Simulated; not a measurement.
# Fe2P2, r2SCAN: a self-consistent calculation at fixed positions

Program: an electronic-structure code (development build), plane waves with its own PAW datasets. The cell is a known structure type with other elements put in, at an estimated volume. It was generated, and needn't be a real material.

## Input

Lengths are in Å, energies in eV and positions fractional. Keys for the starting density, mixing and convergence are left out.

```yaml
crystal:
  lattice:
    - [5.01230008, 2.50615004, 2.50615004]
    - [2.50615004, 5.01230008, 2.50615004]
    - [2.50615004, 2.50615004, 5.01230008]
  atoms:
    - { symbol: Fe, position: [0.0, 0.0, 0.0], spin: 5.0 }
    - { symbol: Fe, position: [0.5, 0.5, 0.5], spin: -5.0 }
    - { symbol: P, position: [0.25, 0.25, 0.25] }
    - { symbol: P, position: [0.75, 0.75, 0.75] }
kpoints:
  mp_grid: { grid: [6, 6, 6], shift: [0.5, 0.5, 0.5] }
magnetization:
  spin_polarized: true
scf:
  occupations: { method: fermi_dirac, width: 0.0571 }
hamiltonian:
  pseudopotentials: { kind: paw }
  xc: r2scan
basis:
  ecutwfc: 500
```

## Result

- Free energy: -10489.6364 eV per cell, -2622.4091 eV per atom (its zero depends on the PAW datasets)
- Energy extrapolated to zero smearing: -10489.6220 eV per cell
- Valence electrons: 42
- k-points at the start of the run: 28
- Spin: collinear
- Total spin moment of the cell: about 0.0 μB

Electrons near each atom are the smooth valence density's integral over a sphere (radii in Å: Fe 1.40, P 1.39). The spheres may overlap, only waves up to 11 Å⁻¹ are summed, and the values aren't ionic charges. The spin moments are the program's own, from other spheres that don't overlap.

| Atom | Electrons | Spin moment, μB |
|---|---|---|
| Fe 1 | 15.36 | 3.29 |
| Fe 2 | 15.36 | -3.29 |
| P 3 | 4.66 | 0.00 |
| P 4 | 4.66 | 0.00 |

Long-wave Fourier components of the smooth valence density, as its integral over the cell times exp(-iG·r), in electrons:

| h k l | d, Å | Re | Im |
|---|---|---|---|
| 1 0 1 | 2.894 | 18.9 | 0.00 |
| 1 1 0 | 2.894 | 18.9 | 0.00 |
| 0 1 1 | 2.894 | 18.9 | 0.00 |
| 2 2 2 | 2.894 | 18.8 | 0.00 |
| 1 1 2 | 2.506 | 22.3 | 0.00 |
| 2 1 1 | 2.506 | 22.3 | 0.00 |
| 1 2 1 | 2.506 | 22.3 | 0.00 |
| 0 1 -1 | 1.772 | 14.8 | 0.00 |
| 1 0 -1 | 1.772 | 14.8 | 0.00 |
| 1 -1 0 | 1.772 | 14.8 | 0.00 |
| 2 3 3 | 1.772 | 14.8 | 0.00 |
| 3 2 3 | 1.772 | 14.8 | 0.00 |
| 3 3 2 | 1.772 | 14.8 | 0.00 |
| 2 1 3 | 1.511 | 12.6 | 0.00 |

This state isn't known to be the ground state.
